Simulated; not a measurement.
# Co4Al2Nb2SbSc, r2SCAN: a self-consistent calculation at fixed positions

Program: an electronic-structure code (development build), plane waves with its own PAW datasets. The cell is a stack of two films. It was generated, and needn't be a real material.

## Input

Lengths are in Å, energies in eV and positions fractional. Keys for the starting density, mixing and convergence are left out.

```yaml
crystal:
  lattice:
    - [4.171059, -0.000354, 0.000421]
    - [2.085836, -3.613216, 0.001137]
    - [0.001143, -0.002902, 11.320853]
  atoms:
    - { symbol: Co, position: [0.954542, 0.556242, 0.26111] }
    - { symbol: Co, position: [0.326016, 0.94027, 0.578333] }
    - { symbol: Co, position: [0.230762, 0.932197, 0.125873] }
    - { symbol: Co, position: [0.586967, 0.288673, 0.421843] }
    - { symbol: Al, position: [0.65017, 0.230685, 0.177035] }
    - { symbol: Al, position: [0.01837, 0.580644, 0.495549] }
    - { symbol: Nb, position: [0.945971, 0.577868, 0.039841] }
    - { symbol: Nb, position: [0.282803, 0.936288, 0.352767] }
    - { symbol: Sb, position: [0.973018, 0.52445, 0.728528] }
    - { symbol: Sc, position: [0.658919, 0.13716, 0.886936] }
kpoints:
  mp_grid: { grid: [5, 5, 2], shift: [0.0, 0.0, 0.5] }
magnetization:
  spin_polarized: false
scf:
  occupations: { method: fermi_dirac, width: 0.0813 }
  lower_state_search: "off"
hamiltonian:
  pseudopotentials: { kind: paw }
  xc: r2scan
basis:
  ecutwfc: 500
```

## Result

- Free energy: -39373.2206 eV per cell, -3937.3221 eV per atom (its zero depends on the PAW datasets)
- Energy extrapolated to zero smearing: -39373.0941 eV per cell
- Valence electrons: 126
- k-points at the start of the run: 25
- Spin: not polarised

Electrons near each atom are the smooth valence density's integral over a sphere (radii in Å: Co 1.39, Al 1.40, Nb 1.40, Sb 1.40, Sc 1.40). The spheres may overlap, only waves up to 11 Å⁻¹ are summed, and the values aren't ionic charges.

| Atom | Electrons |
|---|---|
| Co 1 | 17.02 |
| Co 2 | 16.54 |
| Co 3 | 17.09 |
| Co 4 | 16.98 |
| Al 5 | 2.59 |
| Al 6 | 2.52 |
| Nb 7 | 11.45 |
| Nb 8 | 11.55 |
| Sb 9 | 13.20 |
| Sc 10 | 9.50 |

Long-wave Fourier components of the smooth valence density, as its integral over the cell times exp(-iG·r), in electrons:

| h k l | d, Å | Re | Im |
|---|---|---|---|
| 0 0 1 | 11.321 | -9.74 | -22.7 |
| 0 0 2 | 5.660 | -1.99 | -4.14 |
| 0 0 3 | 3.774 | 2.13 | -8.16 |
| 0 1 0 | 3.613 | 3.33 | 4.67 |
| 1 1 0 | 3.613 | -12.8 | -13.5 |
| 1 0 0 | 3.612 | 9.32 | -11.6 |
| 0 1 1 | 3.442 | 0.59 | 8.16 |
| 1 1 1 | 3.442 | -11.8 | 0.79 |
| 0 1 -1 | 3.442 | -8.60 | 7.03 |
| 1 0 -1 | 3.441 | 25.8 | 11.0 |
| 1 1 -1 | 3.441 | 0.09 | 10.8 |
| 1 0 1 | 3.441 | 11.6 | 1.87 |
| 0 1 2 | 3.046 | 40.6 | -18.4 |
| 1 1 2 | 3.046 | -9.02 | 9.68 |

This state isn't known to be the ground state.
